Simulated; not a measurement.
# Li6Cu4Ge6, PBE +U: a self-consistent calculation at fixed positions

Program: an electronic-structure code (development build), plane waves with its own PAW datasets. The cell is a known structure type with other elements put in, at an estimated volume. It was generated, and needn't be a real material.

## Input

Lengths are in Å, energies in eV and positions fractional. Keys for the starting density, mixing and convergence are left out.

```yaml
crystal:
  lattice:
    - [5.93456775, 0.0, 0.0]
    - [0.0, 5.93456775, 0.0]
    - [0.0, 0.0, 5.97689618]
  atoms:
    - { symbol: Li, position: [0.75, 0.25, 0.25] }
    - { symbol: Li, position: [0.25, 0.75, 0.75] }
    - { symbol: Cu, position: [0.0, 0.0, 0.0], spin: 1.0 }
    - { symbol: Cu, position: [0.5, 0.0, 0.5], spin: 1.0 }
    - { symbol: Cu, position: [0.5, 0.5, 0.0], spin: 1.0 }
    - { symbol: Cu, position: [0.0, 0.5, 0.5], spin: 1.0 }
    - { symbol: Ge, position: [0.25, 0.25, 0.25] }
    - { symbol: Ge, position: [0.25, 0.25, 0.75] }
    - { symbol: Ge, position: [0.75, 0.75, 0.75] }
    - { symbol: Ge, position: [0.75, 0.75, 0.25] }
    - { symbol: Li, position: [0.0, 0.0, 0.5] }
    - { symbol: Li, position: [0.5, 0.0, 0.0] }
    - { symbol: Li, position: [0.5, 0.5, 0.5] }
    - { symbol: Li, position: [0.0, 0.5, 0.0] }
    - { symbol: Ge, position: [0.25, 0.75, 0.25] }
    - { symbol: Ge, position: [0.75, 0.25, 0.75] }
kpoints:
  mp_grid: { grid: [3, 3, 3], shift: [0.5, 0.5, 0.5] }
magnetization:
  spin_polarized: true
scf:
  occupations: { method: fermi_dirac }
  lower_state_search: "off"
hamiltonian:
  pseudopotentials: { kind: paw }
  xc: pbe
  hubbard:
    projectors: all-electron-ortho-atomic
    sites: [{ species: Cu, l: d, u_eff: 4.48 }]
basis:
  ecutwfc: 420
```

## Result

- Free energy: -53498.3839 eV per cell, -3343.6490 eV per atom (its zero depends on the PAW datasets)
- Energy extrapolated to zero smearing: -53498.2406 eV per cell
- Valence electrons: 178
- k-points at the start of the run: 6
- Spin: collinear, with every site's spin moment under 0.01 μB

Electrons near each atom are the smooth valence density's integral over a sphere (radii in Å: Li 1.40, Cu 1.40, Ge 1.40). The spheres may overlap, only waves up to 11 Å⁻¹ are summed, and the values aren't ionic charges.

| Atom | Electrons |
|---|---|
| Li 1 | 3.08 |
| Li 2 | 3.08 |
| Cu 3 | 18.91 |
| Cu 4 | 18.91 |
| Cu 5 | 18.91 |
| Cu 6 | 18.91 |
| Ge 7 | 13.12 |
| Ge 8 | 13.12 |
| Ge 9 | 13.12 |
| Ge 10 | 13.12 |
| Li 11 | 3.20 |
| Li 12 | 3.20 |
| Li 13 | 3.20 |
| Li 14 | 3.20 |
| Ge 15 | 13.12 |
| Ge 16 | 13.12 |

Long-wave Fourier components of the smooth valence density, as its integral over the cell times exp(-iG·r), in electrons:

| h k l | d, Å | Re | Im |
|---|---|---|---|
| 0 1 1 | 4.211 | 18.2 | 0.00 |
| 0 1 -1 | 4.211 | -18.2 | 0.00 |
| 1 0 1 | 4.211 | -18.2 | 0.00 |
| 1 0 -1 | 4.211 | 18.2 | 0.00 |
| 1 1 0 | 4.196 | -18.1 | 0.00 |
| 1 -1 0 | 4.196 | 18.1 | 0.00 |
| 1 1 1 | 3.434 | 53.7 | 0.00 |
| 1 1 -1 | 3.434 | 53.7 | 0.00 |
| 1 -1 1 | 3.434 | 53.7 | 0.00 |
| 1 -1 -1 | 3.434 | 53.7 | 0.00 |
| 0 0 2 | 2.988 | 4.14 | 0.00 |
| 0 2 0 | 2.967 | 4.17 | 0.00 |
| 2 0 0 | 2.967 | 4.17 | 0.00 |
| 1 1 2 | 2.434 | 13.7 | 0.00 |

This state isn't known to be the ground state.
